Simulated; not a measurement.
# Cd3Li3, PBE: a self-consistent calculation at fixed positions

Program: an electronic-structure code (development build), plane waves with its own PAW datasets. The cell is a crystal's, with a point defect. It was generated, and needn't be a real material.

## Input

Lengths are in Å, energies in eV and positions fractional. Keys for the starting density, mixing and convergence are left out.

```yaml
crystal:
  lattice:
    - [-0.081739, 3.763848, 3.872209]
    - [3.549728, -0.000936, 3.791406]
    - [3.564094, 3.697412, -0.015302]
  atoms:
    - { symbol: Cd, position: [0.627972, 0.630951, 0.603872] }
    - { symbol: Li, position: [0.107563, 0.650665, 0.606401] }
    - { symbol: Li, position: [0.713048, 0.603427, 0.093527] }
    - { symbol: Li, position: [0.598855, 0.135598, 0.557215] }
    - { symbol: Cd, position: [0.020762, 0.010528, 0.948351] }
    - { symbol: Cd, position: [0.260415, 0.251541, 0.229748] }
kpoints:
  mp_grid: { grid: [4, 4, 4], shift: [0.5, 0.5, 0.5] }
magnetization:
  spin_polarized: false
scf:
  occupations: { method: fermi_dirac }
  lower_state_search: "off"
hamiltonian:
  pseudopotentials: { kind: paw }
  xc: pbe
basis:
  ecutwfc: 420
```

## Result

- Free energy: -25377.9330 eV per cell, -4229.6555 eV per atom (its zero depends on the PAW datasets)
- Energy extrapolated to zero smearing: -25377.8980 eV per cell
- Valence electrons: 69
- k-points at the start of the run: 32
- Spin: not polarised

Electrons near each atom are the smooth valence density's integral over a sphere (radii in Å: Cd 1.40, Li 1.40). The spheres may overlap, only waves up to 11 Å⁻¹ are summed, and the values aren't ionic charges.

| Atom | Electrons |
|---|---|
| Cd 1 | 18.88 |
| Li 2 | 2.82 |
| Li 3 | 2.89 |
| Li 4 | 2.90 |
| Cd 5 | 18.73 |
| Cd 6 | 18.72 |

Long-wave Fourier components of the smooth valence density, as its integral over the cell times exp(-iG·r), in electrons:

| h k l | d, Å | Re | Im |
|---|---|---|---|
| 1 0 0 | 4.382 | 3.19 | -4.52 |
| 0 0 1 | 4.279 | 2.53 | -0.12 |
| 0 1 0 | 4.260 | 3.35 | -3.88 |
| 1 1 1 | 4.253 | 21.8 | 25.4 |
| 1 1 0 | 3.838 | -2.11 | -15.0 |
| 1 0 1 | 3.730 | 2.92 | -10.9 |
| 0 1 1 | 3.596 | -0.47 | -11.0 |
| 2 1 1 | 2.698 | 13.4 | -1.31 |
| 1 0 -1 | 2.659 | 33.9 | -8.86 |
| 0 1 -1 | 2.653 | 34.0 | -7.99 |
| 1 -1 0 | 2.613 | 34.3 | -3.15 |
| 1 2 1 | 2.591 | 13.9 | -0.25 |
| 1 1 2 | 2.566 | 11.8 | 6.57 |
| 2 1 0 | 2.326 | 21.9 | 13.8 |

This state isn't known to be the ground state.
